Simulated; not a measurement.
# Li2Ta2O6IrF6Ba, r2SCAN: a self-consistent calculation at fixed positions

Program: an electronic-structure code (development build), plane waves with its own PAW datasets. The cell is a stack of two films. It was generated, and needn't be a real material.

## Input

Lengths are in Å, energies in eV and positions fractional. Keys for the starting density, mixing and convergence are left out.

```yaml
crystal:
  lattice:
    - [5.089453, -0.003966, -0.005551]
    - [-0.336037, 5.215438, 0.004506]
    - [-0.009754, 0.007087, 8.941039]
  atoms:
    - { symbol: Li, position: [0.209471, 0.745888, 0.111038] }
    - { symbol: Li, position: [0.718634, 0.279655, 0.136185] }
    - { symbol: Ta, position: [0.738733, 0.78353, 0.341214] }
    - { symbol: Ta, position: [0.206155, 0.298033, 0.335219] }
    - { symbol: O, position: [0.098725, 0.35861, 0.095716] }
    - { symbol: O, position: [0.525495, 0.500404, 0.262741] }
    - { symbol: O, position: [0.051176, 0.623294, 0.366506] }
    - { symbol: O, position: [0.898347, 0.114084, 0.370711] }
    - { symbol: O, position: [0.831148, 0.836186, 0.080208] }
    - { symbol: O, position: [0.392331, 0.037779, 0.265237] }
    - { symbol: Ir, position: [0.23608, 0.637644, 0.545913] }
    - { symbol: F, position: [0.142925, 0.836018, 0.705804] }
    - { symbol: F, position: [0.530764, 0.508265, 0.664332] }
    - { symbol: F, position: [0.505593, 0.975823, 0.501941] }
    - { symbol: F, position: [0.204278, 0.312702, 0.871623] }
    - { symbol: F, position: [0.806194, 0.580678, 0.917028] }
    - { symbol: F, position: [0.011127, 0.291061, 0.57676] }
    - { symbol: Ba, position: [0.676781, 0.043327, 0.793347] }
kpoints:
  mp_grid: { grid: [4, 4, 2], shift: [0.5, 0.5, 0.5] }
magnetization:
  spin_polarized: false
scf:
  occupations: { method: fermi_dirac }
  lower_state_search: "off"
hamiltonian:
  pseudopotentials: { kind: paw }
  xc: r2scan
basis:
  ecutwfc: 500
```

## Result

- Free energy: -46483.2284 eV per cell, -2582.4016 eV per atom (its zero depends on the PAW datasets)
- Energy extrapolated to zero smearing: -46483.0611 eV per cell
- Valence electrons: 137
- k-points at the start of the run: 16
- Spin: not polarised

Electrons near each atom are the smooth valence density's integral over a sphere (radii in Å: Li 1.40, Ta 1.40, O 0.95, Ir 1.40, F 0.96, Ba 1.40). The spheres may overlap, only waves up to 11 Å⁻¹ are summed, and the values aren't ionic charges.

| Atom | Electrons |
|---|---|
| Li 1 | 2.85 |
| Li 2 | 3.09 |
| Ta 3 | 11.74 |
| Ta 4 | 12.32 |
| O 5 | 5.47 |
| O 6 | 5.86 |
| O 7 | 6.05 |
| O 8 | 5.96 |
| O 9 | 5.41 |
| O 10 | 5.82 |
| Ir 11 | 16.55 |
| F 12 | 6.80 |
| F 13 | 6.72 |
| F 14 | 6.74 |
| F 15 | 6.57 |
| F 16 | 6.57 |
| F 17 | 6.70 |
| Ba 18 | 7.27 |

Long-wave Fourier components of the smooth valence density, as its integral over the cell times exp(-iG·r), in electrons:

| h k l | d, Å | Re | Im |
|---|---|---|---|
| 0 0 1 | 8.941 | -27.6 | -13.2 |
| 0 1 0 | 5.215 | -11.4 | 5.89 |
| 1 0 0 | 5.079 | 9.29 | -11.3 |
| 0 1 1 | 4.508 | -2.71 | -10.8 |
| 0 1 -1 | 4.502 | 2.66 | -5.02 |
| 0 0 2 | 4.471 | -4.47 | 8.27 |
| 1 0 -1 | 4.420 | 0.55 | 16.7 |
| 1 0 1 | 4.412 | 7.32 | 14.4 |
| 1 -1 0 | 3.763 | 3.53 | 17.2 |
| 1 1 0 | 3.526 | -14.5 | 8.06 |
| 1 -1 -1 | 3.472 | 9.40 | -3.97 |
| 1 -1 1 | 3.465 | 15.6 | -22.6 |
| 0 1 2 | 3.397 | 0.07 | 10.5 |
| 0 1 -2 | 3.392 | -11.9 | 0.90 |

This state isn't known to be the ground state.
